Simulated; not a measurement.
# Co6W2, PBE with spin-orbit coupling: a self-consistent calculation at fixed positions

Program: an electronic-structure code (development build), plane waves with its own PAW datasets. The cell is strained, with displaced atoms. It was generated, and needn't be a real material.

## Input

Lengths are in Å, energies in eV and positions fractional. Keys for the starting density, mixing and convergence are left out.

```yaml
crystal:
  lattice:
    - [2.56124, 4.443916, 0.000179]
    - [-2.567908, 4.447766, -0.001]
    - [0.000949, -0.000382, 4.134423]
  atoms:
    - { symbol: Co, position: [0.817465, 0.844687, 0.246202], spin: 3, spin_axis: [0.49935, 0.8664, 3.0e-05] }
    - { symbol: Co, position: [0.167909, 0.654907, 0.747082], spin: 3, spin_axis: [0.49935, 0.8664, 3.0e-05] }
    - { symbol: Co, position: [0.327089, 0.857395, 0.255301], spin: 3, spin_axis: [0.49935, 0.8664, 3.0e-05] }
    - { symbol: Co, position: [0.164623, 0.153305, 0.754837], spin: 3, spin_axis: [0.49935, 0.8664, 3.0e-05] }
    - { symbol: Co, position: [0.821402, 0.329065, 0.255486], spin: 3, spin_axis: [0.49935, 0.8664, 3.0e-05] }
    - { symbol: Co, position: [0.652106, 0.172508, 0.770175], spin: 3, spin_axis: [0.49935, 0.8664, 3.0e-05] }
    - { symbol: W, position: [0.348323, 0.33224, 0.246944], spin: 1, spin_axis: [0.49935, 0.8664, 3.0e-05] }
    - { symbol: W, position: [0.693124, 0.651047, 0.765294], spin: 1, spin_axis: [0.49935, 0.8664, 3.0e-05] }
kpoints:
  mp_grid: { grid: [4, 4, 4], shift: [0.5, 0.0, 0.5] }
magnetization:
  noncollinear: true
  spin_orbit: true
scf:
  occupations: { method: fermi_dirac }
hamiltonian:
  pseudopotentials: { kind: paw_fr }
  xc: pbe
basis:
  ecutwfc: 420
```

## Result

- Free energy: -51577.6216 eV per cell, -6447.2027 eV per atom (its zero depends on the PAW datasets)
- Energy extrapolated to zero smearing: -51577.5053 eV per cell
- Valence electrons: 130
- k-points at the start of the run: 64
- Spin: spinor wavefunctions
- Total spin moment of the cell: about (0.9, 1.5, 0.0) μB

Electrons near each atom are the smooth valence density's integral over a sphere (radii in Å: Co 1.39, W 1.40). The spheres may overlap, only waves up to 11 Å⁻¹ are summed, and the values aren't ionic charges. The spin moments are the program's own, under a smooth weight round each atom that overlaps its neighbours', so an atom can show some of a neighbour's spin and they needn't add up to the total.

| Atom | Electrons | Spin moment (x, y, z), μB |
|---|---|---|
| Co 1 | 17.25 | 0.18, 0.31, 0.00 |
| Co 2 | 17.21 | 0.15, 0.25, 0.00 |
| Co 3 | 17.13 | 0.23, 0.38, 0.00 |
| Co 4 | 17.16 | 0.18, 0.32, 0.00 |
| Co 5 | 17.26 | 0.11, 0.19, 0.00 |
| Co 6 | 17.31 | 0.16, 0.29, 0.00 |
| W 7 | 12.75 | -0.05, -0.09, 0.00 |
| W 8 | 12.73 | -0.05, -0.09, 0.00 |

Long-wave Fourier components of the smooth valence density, as its integral over the cell times exp(-iG·r), in electrons:

| h k l | d, Å | Re | Im |
|---|---|---|---|
| 1 1 0 | 4.446 | 3.80 | 0.84 |
| 0 1 0 | 4.446 | 6.41 | -2.77 |
| 1 0 0 | 4.440 | 2.35 | 1.47 |
| 0 0 1 | 4.134 | 2.50 | -0.15 |
| 0 1 -1 | 3.028 | -7.19 | 2.49 |
| 1 1 -1 | 3.028 | 8.82 | 2.22 |
| 1 1 1 | 3.027 | -9.98 | 0.62 |
| 0 1 1 | 3.027 | 8.66 | -4.83 |
| 1 0 1 | 3.026 | 9.49 | 4.42 |
| 1 0 -1 | 3.025 | -11.6 | -0.42 |
| 1 2 0 | 2.568 | -11.1 | -7.79 |
| 2 1 0 | 2.565 | -11.2 | -3.35 |
| 1 -1 0 | 2.565 | -11.2 | -4.33 |
| 2 2 0 | 2.223 | -39.2 | -1.56 |

This state isn't known to be the ground state.
